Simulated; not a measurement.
# InLi2AuZn4Se4, r2SCAN: a self-consistent calculation at fixed positions

Program: an electronic-structure code (development build), plane waves with its own PAW datasets. The cell is a stack of two films. It was generated, and needn't be a real material.

## Input

Lengths are in Å, energies in eV and positions fractional. Keys for the starting density, mixing and convergence are left out.

```yaml
crystal:
  lattice:
    - [4.140377, -0.013987, 0.01492]
    - [2.058075, 3.697045, 0.003801]
    - [0.057424, -0.016263, 16.2065]
  atoms:
    - { symbol: In, position: [0.335732, 0.568606, 0.038562] }
    - { symbol: Li, position: [0.663227, 0.905353, 0.104361] }
    - { symbol: Au, position: [0.362187, 0.597592, 0.235253] }
    - { symbol: Li, position: [0.051645, 0.246425, 0.152325] }
    - { symbol: Zn, position: [0.699641, 0.774455, 0.404888] }
    - { symbol: Zn, position: [0.631446, 0.832729, 0.739151] }
    - { symbol: Zn, position: [0.008726, 0.11849, 0.574661] }
    - { symbol: Zn, position: [0.990176, 0.100427, 0.911963] }
    - { symbol: Se, position: [0.639542, 0.842144, 0.528617] }
    - { symbol: Se, position: [0.631531, 0.845145, 0.868135] }
    - { symbol: Se, position: [0.028413, 0.157121, 0.349562] }
    - { symbol: Se, position: [0.984115, 0.122343, 0.715683] }
kpoints:
  mp_grid: { grid: [5, 5, 2], shift: [0.5, 0.5, 0.0] }
magnetization:
  spin_polarized: false
scf:
  occupations: { method: methfessel_paxton, width: 0.0593 }
  lower_state_search: "off"
hamiltonian:
  pseudopotentials: { kind: paw }
  xc: r2scan
basis:
  ecutwfc: 500
```

## Result

- Free energy: -54403.2582 eV per cell, -4533.6049 eV per atom (its zero depends on the PAW datasets)
- Energy extrapolated to zero smearing: -54403.2585 eV per cell
- Valence electrons: 150
- k-points at the start of the run: 26
- Spin: not polarised

Electrons near each atom are the smooth valence density's integral over a sphere (radii in Å: In 1.40, Li 1.40, Au 1.40, Zn 1.40, Se 1.40). The spheres may overlap, only waves up to 11 Å⁻¹ are summed, and the values aren't ionic charges.

| Atom | Electrons |
|---|---|
| In 1 | 11.48 |
| Li 2 | 2.76 |
| Au 3 | 17.76 |
| Li 4 | 2.69 |
| Zn 5 | 11.65 |
| Zn 6 | 11.73 |
| Zn 7 | 11.36 |
| Zn 8 | 11.18 |
| Se 9 | 15.47 |
| Se 10 | 15.41 |
| Se 11 | 15.08 |
| Se 12 | 15.33 |

Long-wave Fourier components of the smooth valence density, as its integral over the cell times exp(-iG·r), in electrons:

| h k l | d, Å | Re | Im |
|---|---|---|---|
| 0 0 1 | 16.206 | -10.4 | 7.87 |
| 0 0 2 | 8.103 | -8.02 | 13.7 |
| 0 0 3 | 5.402 | 0.77 | 6.22 |
| 0 0 4 | 4.051 | 4.02 | -2.96 |
| 0 1 0 | 3.704 | 32.1 | 17.7 |
| 1 0 0 | 3.624 | 4.94 | 16.2 |
| 0 1 -1 | 3.612 | -17.5 | -30.5 |
| 0 1 1 | 3.609 | -15.0 | 33.4 |
| 1 1 0 | 3.604 | 4.20 | -29.7 |
| 1 0 1 | 3.542 | -34.2 | -8.18 |
| 1 0 -1 | 3.532 | 14.5 | -23.7 |
| 1 1 1 | 3.522 | 24.1 | 0.42 |
| 1 1 -1 | 3.514 | 4.08 | 31.1 |
| 0 1 -2 | 3.371 | 8.50 | -7.52 |

This state isn't known to be the ground state.
